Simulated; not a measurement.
# B8Dy4C8, PBE: a self-consistent calculation at fixed positions

Program: an electronic-structure code (development build), plane waves with its own PAW datasets. The cell is a slab in vacuum. It was generated, and needn't be a real material.

## Input

Lengths are in Å, energies in eV and positions fractional. Keys for the starting density, mixing and convergence are left out.

```yaml
crystal:
  lattice:
    - [3.542697, 0.0, 0.0]
    - [0.204698, -5.39993, 0.0]
    - [0.0, 0.0, 22.763273]
  atoms:
    - { symbol: B, position: [0.510042, 0.89808, 0.215642] }
    - { symbol: B, position: [0.561999, 0.973391, 0.462786] }
    - { symbol: B, position: [0.52215, 0.378051, 0.170213] }
    - { symbol: B, position: [0.51958, 0.475585, 0.404197] }
    - { symbol: B, position: [0.482426, 0.135406, 0.049695] }
    - { symbol: B, position: [0.514212, 0.157756, 0.283799] }
    - { symbol: B, position: [0.48244, 0.646567, 0.099028] }
    - { symbol: B, position: [0.502537, 0.748112, 0.345688] }
    - { symbol: Dy, position: [0.016506, 0.014372, 0.133126] }
    - { symbol: Dy, position: [0.084077, 0.058789, 0.36402] }
    - { symbol: Dy, position: [0.053105, 0.509057, 0.021239] }
    - { symbol: Dy, position: [0.038435, 0.571926, 0.254331] }
    - { symbol: C, position: [0.542808, 0.673234, 0.173293] }
    - { symbol: C, position: [0.611488, 0.77844, 0.416614] }
    - { symbol: C, position: [0.525671, 0.173317, 0.21862] }
    - { symbol: C, position: [0.615196, 0.201227, 0.444466] }
    - { symbol: C, position: [0.535806, 0.361689, 0.09598] }
    - { symbol: C, position: [0.554928, 0.4025, 0.340563] }
    - { symbol: C, position: [0.524337, 0.832732, 0.05454] }
    - { symbol: C, position: [0.56376, 0.877288, 0.291085] }
kpoints:
  mp_grid: { grid: [5, 4, 1], shift: [0.5, 0.5, 0.0] }
magnetization:
  spin_polarized: false
scf:
  occupations: { method: fermi_dirac }
  lower_state_search: "off"
hamiltonian:
  pseudopotentials: { kind: paw }
  xc: pbe
basis:
  ecutwfc: 420
```

## Result

- Free energy: -45659.1546 eV per cell, -2282.9577 eV per atom (its zero depends on the PAW datasets)
- Energy extrapolated to zero smearing: -45657.7616 eV per cell
- Valence electrons: 136
- k-points at the start of the run: 10
- Spin: not polarised

Electrons near each atom are the smooth valence density's integral over a sphere (radii in Å: B 1.15, Dy 1.40, C 1.06). The spheres may overlap, only waves up to 11 Å⁻¹ are summed, and the values aren't ionic charges.

| Atom | Electrons |
|---|---|
| B 1 | 3.82 |
| B 2 | 3.77 |
| B 3 | 3.58 |
| B 4 | 3.33 |
| B 5 | 3.10 |
| B 6 | 3.73 |
| B 7 | 3.96 |
| B 8 | 3.70 |
| Dy 9 | 18.03 |
| Dy 10 | 18.17 |
| Dy 11 | 18.00 |
| Dy 12 | 18.01 |
| C 13 | 4.19 |
| C 14 | 4.07 |
| C 15 | 4.44 |
| C 16 | 4.02 |
| C 17 | 4.18 |
| C 18 | 3.98 |
| C 19 | 4.08 |
| C 20 | 4.42 |

Long-wave Fourier components of the smooth valence density, as its integral over the cell times exp(-iG·r), in electrons:

| h k l | d, Å | Re | Im |
|---|---|---|---|
| 0 0 1 | 22.763 | 18.2 | -89.3 |
| 0 0 2 | 11.382 | -7.61 | -3.92 |
| 0 0 3 | 7.588 | 17.9 | -23.0 |
| 0 0 4 | 5.691 | -4.76 | -10.9 |
| 0 1 0 | 5.400 | 3.10 | 1.81 |
| 0 1 1 | 5.254 | -14.3 | -3.28 |
| 0 1 -1 | 5.254 | -19.6 | 11.6 |
| 0 1 2 | 4.879 | -0.92 | -0.56 |
| 0 1 -2 | 4.879 | -8.14 | -9.58 |
| 0 0 5 | 4.553 | 9.76 | -5.91 |
| 0 1 3 | 4.400 | -23.4 | -20.2 |
| 0 1 -3 | 4.400 | -6.47 | 19.7 |
| 0 1 4 | 3.917 | -41.2 | 19.1 |
| 0 1 -4 | 3.917 | -43.3 | 2.60 |

This state isn't known to be the ground state.
